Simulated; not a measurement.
# Ag2Si2Eu, PBE: a self-consistent calculation at fixed positions

Program: an electronic-structure code (development build), plane waves with its own PAW datasets. The cell is strained, with displaced atoms. It was generated, and needn't be a real material.

## Input

Lengths are in Å, energies in eV and positions fractional. Keys for the starting density, mixing and convergence are left out.

```yaml
crystal:
  lattice:
    - [0.00626, 4.291017, -0.03473]
    - [4.320741, 0.00626, -0.025761]
    - [2.194857, 2.190912, -5.306048]
  atoms:
    - { symbol: Ag, position: [0.722607, 0.268291, 0.501134] }
    - { symbol: Ag, position: [0.263399, 0.731613, 0.502688] }
    - { symbol: Si, position: [0.353579, 0.361355, 0.277569] }
    - { symbol: Si, position: [0.627785, 0.587117, 0.749935] }
    - { symbol: Eu, position: [0.013271, 0.991901, 0.011344] }
kpoints:
  mp_grid: { grid: [5, 5, 4], shift: [0.5, 0.0, 0.5] }
magnetization:
  spin_polarized: false
scf:
  occupations: { method: cold, width: 0.0226 }
  lower_state_search: "off"
hamiltonian:
  pseudopotentials: { kind: paw }
  xc: pbe
basis:
  ecutwfc: 420
```

## Result

- Free energy: -25213.1274 eV per cell, -5042.6255 eV per atom (its zero depends on the PAW datasets)
- Energy extrapolated to zero smearing: -25213.1274 eV per cell
- Valence electrons: 63
- k-points at the start of the run: 50
- Spin: not polarised

Electrons near each atom are the smooth valence density's integral over a sphere (radii in Å: Ag 1.40, Si 1.40, Eu 1.40). The spheres may overlap, only waves up to 11 Å⁻¹ are summed, and the values aren't ionic charges.

| Atom | Electrons |
|---|---|
| Ag 1 | 18.41 |
| Ag 2 | 18.38 |
| Si 3 | 3.49 |
| Si 4 | 3.42 |
| Eu 5 | 14.68 |

Long-wave Fourier components of the smooth valence density, as the integral over the cell of the density times exp(-iG·r), in electrons:

| h k l | d, Å | Re | Im |
|---|---|---|---|
| 0 0 1 | 5.275 | -19.7 | -0.54 |
| 0 1 1 | 4.015 | 12.9 | -0.47 |
| 1 0 1 | 3.997 | 12.9 | -1.64 |
| 0 1 0 | 3.982 | 5.47 | 0.12 |
| 1 0 0 | 3.952 | 5.44 | -1.32 |
| 1 1 1 | 3.049 | -13.7 | -1.53 |
| 1 -1 0 | 3.040 | -13.0 | -2.62 |
| 0 1 2 | 2.743 | 7.67 | -0.77 |
| 1 0 2 | 2.741 | 6.56 | -2.19 |
| 0 1 -1 | 2.712 | 12.5 | 1.35 |
| 1 0 -1 | 2.699 | 12.7 | 0.23 |
| 1 1 2 | 2.663 | 31.0 | -1.05 |
| 1 -1 1 | 2.638 | 30.3 | -1.03 |
| 0 0 2 | 2.638 | 29.6 | -1.50 |

This state isn't known to be the ground state. Spin polarisation was switched off, and a magnetic state may lie much lower.
